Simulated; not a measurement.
# CuO, r2SCAN: a self-consistent calculation at fixed positions

Program: an electronic-structure code (development build), plane waves with its own PAW datasets. The system is an isolated atom, molecule or cluster in a periodic box.

## Input

Lengths are in Å, energies in eV and positions fractional. Keys for the starting density, mixing and convergence are left out.

```yaml
crystal:
  lattice:
    - [11.468495, 0.0, 0.0]
    - [0.0, 12.870554, 0.0]
    - [0.0, 0.0, 12.463296]
  atoms:
    - { symbol: Cu, position: [0.372472, 0.878969, 0.078443] }
    - { symbol: O, position: [0.484567, 0.799646, 0.178128] }
kpoints:
  mp_grid: { grid: [1, 1, 1], shift: [0.0, 0.0, 0.0] }
magnetization:
  spin_polarized: false
scf:
  occupations: { method: fermi_dirac }
  lower_state_search: "off"
hamiltonian:
  pseudopotentials: { kind: paw }
  xc: r2scan
basis:
  ecutwfc: 500
```

## Result

- Free energy: -7192.2713 eV per cell, -3596.1356 eV per atom (its zero depends on the PAW datasets)
- Energy extrapolated to zero smearing: -7192.1580 eV per cell
- Valence electrons: 25
- k-points at the start of the run: 1
- Spin: not polarised

Electrons near each atom are the smooth valence density's integral over a sphere (radii in Å: Cu 1.40, O 0.95). The spheres may overlap, only waves up to 11 Å⁻¹ are summed, and the values aren't ionic charges.

| Atom | Electrons |
|---|---|
| Cu 1 | 17.93 |
| O 2 | 5.27 |

Long-wave Fourier components of the smooth valence density, as its integral over the cell times exp(-iG·r), in electrons:

| h k l | d, Å | Re | Im |
|---|---|---|---|
| 0 1 0 | 12.871 | 15.1 | 18.6 |
| 0 0 1 | 12.463 | 18.8 | -14.3 |
| 1 0 0 | 11.469 | -18.9 | -13.6 |
| 0 1 1 | 8.953 | 23.4 | 5.60 |
| 0 1 -1 | 8.953 | 1.09 | 21.4 |
| 1 1 0 | 8.562 | -1.48 | -23.9 |
| 1 -1 0 | 8.562 | -20.4 | 4.99 |
| 1 0 1 | 8.439 | -20.3 | -0.12 |
| 1 0 -1 | 8.439 | -7.01 | -22.9 |
| 1 1 1 | 7.057 | -14.3 | -16.8 |
| 1 1 -1 | 7.057 | 12.9 | -19.3 |
| 1 -1 1 | 7.057 | -11.9 | 12.4 |
| 1 -1 -1 | 7.057 | -21.2 | -8.68 |
| 0 2 0 | 6.435 | -3.97 | 20.9 |

This state isn't known to be the ground state.
